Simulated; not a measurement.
# ZrF6Cd2, PBE: a self-consistent calculation at fixed positions

Program: an electronic-structure code (development build), plane waves with its own PAW datasets. The cell is a known structure type with other elements put in, at an estimated volume. It was generated, and needn't be a real material.

## Input

Lengths are in Å, energies in eV and positions fractional. Keys for the starting density, mixing and convergence are left out.

```yaml
crystal:
  lattice:
    - [2.942161, 5.09597, 0.0]
    - [-2.942161, 5.09597, 0.0]
    - [0.0, 0.0, 4.599135]
  atoms:
    - { symbol: Zr, position: [0.0, 0.0, 0.0] }
    - { symbol: F, position: [0.16, 0.68, 0.198] }
    - { symbol: F, position: [0.16, 0.16, 0.198] }
    - { symbol: F, position: [0.68, 0.16, 0.198] }
    - { symbol: F, position: [0.84, 0.32, 0.802] }
    - { symbol: F, position: [0.32, 0.84, 0.802] }
    - { symbol: F, position: [0.84, 0.84, 0.802] }
    - { symbol: Cd, position: [0.3333, 0.3334, 0.692] }
    - { symbol: Cd, position: [0.6667, 0.6666, 0.308] }
kpoints:
  mp_grid: { grid: [4, 4, 4], shift: [0.0, 0.0, 0.5] }
magnetization:
  spin_polarized: false
scf:
  occupations: { method: gaussian, width: 0.2898 }
  lower_state_search: "off"
hamiltonian:
  pseudopotentials: { kind: paw }
  xc: pbe
basis:
  ecutwfc: 420
```

## Result

- Free energy: -25546.5600 eV per cell, -2838.5067 eV per atom (its zero depends on the PAW datasets)
- Energy extrapolated to zero smearing: -25546.4996 eV per cell
- Valence electrons: 94
- k-points at the start of the run: 20
- Spin: not polarised

Electrons near each atom are the smooth valence density's integral over a sphere (radii in Å: Zr 1.40, F 0.96, Cd 1.40). The spheres may overlap, only waves up to 11 Å⁻¹ are summed, and the values aren't ionic charges.

| Atom | Electrons |
|---|---|
| Zr 1 | 11.97 |
| F 2 | 6.79 |
| F 3 | 6.79 |
| F 4 | 6.79 |
| F 5 | 6.79 |
| F 6 | 6.79 |
| F 7 | 6.79 |
| Cd 8 | 18.37 |
| Cd 9 | 18.37 |

Long-wave Fourier components of the smooth valence density, as its integral over the cell times exp(-iG·r), in electrons:

| h k l | d, Å | Re | Im |
|---|---|---|---|
| 0 1 0 | 5.096 | 0.22 | 0.00 |
| 1 0 0 | 5.096 | 0.24 | 0.00 |
| 1 1 0 | 5.096 | 0.24 | 0.00 |
| 0 0 1 | 4.599 | 8.89 | 0.00 |
| 0 1 1 | 3.414 | 29.1 | 0.00 |
| 0 1 -1 | 3.414 | -0.42 | 0.00 |
| 1 0 1 | 3.414 | 29.1 | 0.00 |
| 1 0 -1 | 3.414 | -0.44 | 0.00 |
| 1 1 1 | 3.414 | -0.44 | 0.00 |
| 1 1 -1 | 3.414 | 29.1 | 0.00 |
| 1 2 0 | 2.942 | 21.6 | 0.00 |
| 1 -1 0 | 2.942 | 21.6 | 0.00 |
| 2 1 0 | 2.942 | 21.6 | 0.00 |
| 0 2 0 | 2.548 | -21.9 | 0.00 |

This state isn't known to be the ground state.
